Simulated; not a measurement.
# Sn8Ru2Li2, PBE: a self-consistent calculation at fixed positions

Program: an electronic-structure code (development build), plane waves with its own PAW datasets. The cell is a slab in vacuum. It was generated, and needn't be a real material.

## Input

Lengths are in Å, energies in eV and positions fractional. Keys for the starting density, mixing and convergence are left out.

```yaml
crystal:
  lattice:
    - [6.649446, 0.0, 0.0]
    - [3.30046, -6.549758, 0.0]
    - [0.0, 0.0, 13.643167]
  atoms:
    - { symbol: Sn, position: [0.74882, 0.393085, 0.41112] }
    - { symbol: Sn, position: [0.005908, 0.867081, 0.038387] }
    - { symbol: Sn, position: [0.36097, 0.628469, 0.249066] }
    - { symbol: Sn, position: [0.824369, 0.66898, 0.189005] }
    - { symbol: Sn, position: [0.573232, 0.868348, 0.35543] }
    - { symbol: Sn, position: [0.96688, 0.018367, 0.230711] }
    - { symbol: Sn, position: [0.027607, 0.248033, 0.066776] }
    - { symbol: Sn, position: [0.522786, 0.184223, 0.108359] }
    - { symbol: Ru, position: [0.343773, 0.926738, 0.159753] }
    - { symbol: Ru, position: [0.984353, 0.659182, 0.379688] }
    - { symbol: Li, position: [0.169862, 0.244724, 0.270986] }
    - { symbol: Li, position: [0.52466, 0.543058, 0.038321] }
kpoints:
  mp_grid: { grid: [3, 3, 1], shift: [0.5, 0.5, 0.0] }
magnetization:
  spin_polarized: false
scf:
  occupations: { method: fermi_dirac }
  lower_state_search: "off"
hamiltonian:
  pseudopotentials: { kind: paw }
  xc: pbe
basis:
  ecutwfc: 420
```

## Result

- Free energy: -60355.6321 eV per cell, -5029.6360 eV per atom (its zero depends on the PAW datasets)
- Energy extrapolated to zero smearing: -60355.5069 eV per cell
- Valence electrons: 150
- k-points at the start of the run: 5
- Spin: not polarised

Electrons near each atom are the smooth valence density's integral over a sphere (radii in Å: Sn 1.40, Ru 1.40, Li 1.40). The spheres may overlap, only waves up to 11 Å⁻¹ are summed, and the values aren't ionic charges.

| Atom | Electrons |
|---|---|
| Sn 1 | 12.03 |
| Sn 2 | 12.24 |
| Sn 3 | 12.33 |
| Sn 4 | 12.25 |
| Sn 5 | 12.31 |
| Sn 6 | 12.44 |
| Sn 7 | 12.27 |
| Sn 8 | 12.19 |
| Ru 9 | 15.37 |
| Ru 10 | 14.92 |
| Li 11 | 2.76 |
| Li 12 | 2.47 |

Long-wave Fourier components of the smooth valence density, as its integral over the cell times exp(-iG·r), in electrons:

| h k l | d, Å | Re | Im |
|---|---|---|---|
| 0 0 1 | 13.643 | 22.5 | -102 |
| 0 0 2 | 6.822 | -14.6 | -14.9 |
| 0 1 0 | 6.550 | 12.6 | 21.6 |
| 1 0 0 | 5.938 | 15.4 | 8.25 |
| 1 1 0 | 5.920 | 0.94 | -9.09 |
| 0 1 1 | 5.905 | 44.8 | -19.7 |
| 0 1 -1 | 5.905 | 2.41 | -0.95 |
| 1 0 1 | 5.445 | 8.80 | -20.4 |
| 1 0 -1 | 5.445 | 3.45 | -12.2 |
| 1 1 1 | 5.431 | 1.06 | 2.58 |
| 1 1 -1 | 5.431 | 16.9 | -1.40 |
| 0 1 2 | 4.725 | -18.6 | -43.2 |
| 0 1 -2 | 4.725 | 9.73 | 3.77 |
| 0 0 3 | 4.548 | 1.76 | -27.5 |

This state isn't known to be the ground state.
